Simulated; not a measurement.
# O4C3H2Li2, r2SCAN: a self-consistent calculation at fixed positions

Program: an electronic-structure code (development build), plane waves with its own PAW datasets. The cell is a crystal's, with a point defect. It was generated, and needn't be a real material.

## Input

Lengths are in Å, energies in eV and positions fractional. Keys for the starting density, mixing and convergence are left out.

```yaml
crystal:
  lattice:
    - [3.186521, 0.021187, -0.042419]
    - [0.954067, 4.819196, -0.005512]
    - [0.338696, 1.661107, 7.42573]
  atoms:
    - { symbol: O, position: [0.907726, 0.829976, 0.721051] }
    - { symbol: O, position: [0.076954, 0.16031, 0.267305] }
    - { symbol: O, position: [0.581495, 0.275165, 0.645369] }
    - { symbol: O, position: [0.411467, 0.713375, 0.337761] }
    - { symbol: C, position: [0.801634, 0.056999, 0.754124] }
    - { symbol: C, position: [0.186994, 0.960153, 0.228365] }
    - { symbol: C, position: [0.083986, 0.891673, 0.051927] }
    - { symbol: H, position: [0.850883, 0.324154, 0.943683] }
    - { symbol: H, position: [0.173507, 0.67636, 0.047199] }
    - { symbol: Li, position: [0.425512, 0.663949, 0.620905] }
    - { symbol: Li, position: [0.532355, 0.308346, 0.389182] }
kpoints:
  mp_grid: { grid: [6, 4, 3], shift: [0.0, 0.0, 0.5] }
magnetization:
  spin_polarized: false
scf:
  occupations: { method: fermi_dirac }
  lower_state_search: "off"
hamiltonian:
  pseudopotentials: { kind: paw }
  xc: r2scan
basis:
  ecutwfc: 500
```

## Result

- Free energy: -3465.1474 eV per cell, -315.0134 eV per atom (its zero depends on the PAW datasets)
- Energy extrapolated to zero smearing: -3465.1036 eV per cell
- Valence electrons: 44
- k-points at the start of the run: 38
- Spin: not polarised

Electrons near each atom are the smooth valence density's integral over a sphere (radii in Å: O 0.95, C 1.06, H 0.66, Li 1.40). The spheres may overlap, only waves up to 11 Å⁻¹ are summed, and the values aren't ionic charges.

| Atom | Electrons |
|---|---|
| O 1 | 6.10 |
| O 2 | 6.33 |
| O 3 | 5.94 |
| O 4 | 5.84 |
| C 5 | 5.38 |
| C 6 | 6.09 |
| C 7 | 3.87 |
| H 8 | 0.45 |
| H 9 | 0.91 |
| Li 10 | 3.49 |
| Li 11 | 3.43 |

Long-wave Fourier components of the smooth valence density, as its integral over the cell times exp(-iG·r), in electrons:

| h k l | d, Å | Re | Im |
|---|---|---|---|
| 0 0 1 | 7.427 | -6.29 | -1.49 |
| 0 1 0 | 4.695 | 8.63 | 1.70 |
| 0 1 1 | 4.432 | 3.72 | 1.15 |
| 0 0 2 | 3.713 | -14.1 | -3.15 |
| 0 1 -1 | 3.626 | 3.90 | 2.94 |
| 0 1 2 | 3.284 | -8.05 | -1.42 |
| 1 0 0 | 3.122 | 0.69 | -1.53 |
| 1 0 -1 | 2.890 | 19.8 | -0.47 |
| 1 1 0 | 2.876 | 13.5 | 1.04 |
| 1 0 1 | 2.866 | -3.23 | -2.11 |
| 1 1 1 | 2.801 | -17.0 | -2.49 |
| 0 1 -2 | 2.644 | -5.02 | 1.85 |
| 1 1 -1 | 2.577 | 11.2 | 0.15 |
| 0 0 3 | 2.476 | 13.3 | -0.18 |

This state isn't known to be the ground state.
